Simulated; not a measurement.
# Rh2O4, r2SCAN +U with spin-orbit coupling: a self-consistent calculation at fixed positions

Program: an electronic-structure code (development build), plane waves with its own PAW datasets. The cell is a known structure type with other elements put in, at an estimated volume. It was generated, and needn't be a real material.

## Input

Lengths are in Å, energies in eV and positions fractional. Keys for the starting density, mixing and convergence are left out.

```yaml
crystal:
  lattice:
    - [4.65952068, 0.0, 0.0]
    - [0.0, 4.65952068, 0.0]
    - [0.0, 0.0, 3.06294373]
  atoms:
    - { symbol: Rh, position: [0.0, 0.0, 0.0] }
    - { symbol: Rh, position: [0.5, 0.5, 0.5] }
    - { symbol: O, position: [0.304, 0.304, 0.0] }
    - { symbol: O, position: [0.696, 0.696, 0.0] }
    - { symbol: O, position: [0.804, 0.196, 0.5] }
    - { symbol: O, position: [0.196, 0.804, 0.5] }
kpoints:
  mp_grid: { grid: [4, 4, 6], shift: [0.0, 0.0, 0.5] }
magnetization:
  noncollinear: true
  spin_orbit: true
scf:
  occupations: { method: fermi_dirac, width: 0.0113 }
hamiltonian:
  pseudopotentials: { kind: paw_fr }
  xc: r2scan
  hubbard:
    projectors: all-electron-ortho-atomic
    sites: [{ species: Rh, l: d, u_eff: 2.81 }]
basis:
  ecutwfc: 500
```

## Result

- Free energy: -15082.0004 eV per cell, -2513.6667 eV per atom (its zero depends on the PAW datasets)
- Energy extrapolated to zero smearing: -15081.9990 eV per cell
- Valence electrons: 58
- k-points at the start of the run: 18
- Spin: spinor wavefunctions, with every site's spin moment under 0.01 μB

Electrons near each atom are the smooth valence density's integral over a sphere (radii in Å: Rh 1.40, O 0.95). The spheres may overlap, only waves up to 11 Å⁻¹ are summed, and the values aren't ionic charges.

| Atom | Electrons |
|---|---|
| Rh 1 | 16.67 |
| Rh 2 | 16.67 |
| O 3 | 5.67 |
| O 4 | 5.67 |
| O 5 | 5.67 |
| O 6 | 5.67 |

Eigenvalues of the Hubbard occupation matrices (spin and orbital together):

- Rh 1 4d: 0.43 0.43 0.45 0.45 0.85 0.85 0.93 0.93 0.98 0.98
- Rh 2 4d: 0.43 0.43 0.45 0.45 0.85 0.85 0.93 0.93 0.98 0.98

Long-wave Fourier components of the smooth valence density, as its integral over the cell times exp(-iG·r), in electrons:

| h k l | d, Å | Re | Im |
|---|---|---|---|
| 1 1 0 | 3.295 | 24.5 | 0.00 |
| 1 -1 0 | 3.295 | 24.5 | 0.00 |
| 0 1 1 | 2.559 | 12.9 | 0.00 |
| 0 1 -1 | 2.559 | 12.9 | 0.00 |
| 1 0 1 | 2.559 | 12.9 | 0.00 |
| 1 0 -1 | 2.559 | 12.9 | 0.00 |
| 0 2 0 | 2.330 | 5.31 | 0.00 |
| 2 0 0 | 2.330 | 5.31 | 0.00 |
| 1 1 1 | 2.243 | -12.2 | 0.00 |
| 1 1 -1 | 2.243 | -12.2 | 0.00 |
| 1 -1 1 | 2.243 | 12.2 | 0.00 |
| 1 -1 -1 | 2.243 | 12.2 | 0.00 |
| 1 2 0 | 2.084 | 7.51 | 0.00 |
| 1 -2 0 | 2.084 | -7.51 | 0.00 |

A later search on this cell and these settings reached a state 32 meV per atom lower, so the state above isn't the ground state.
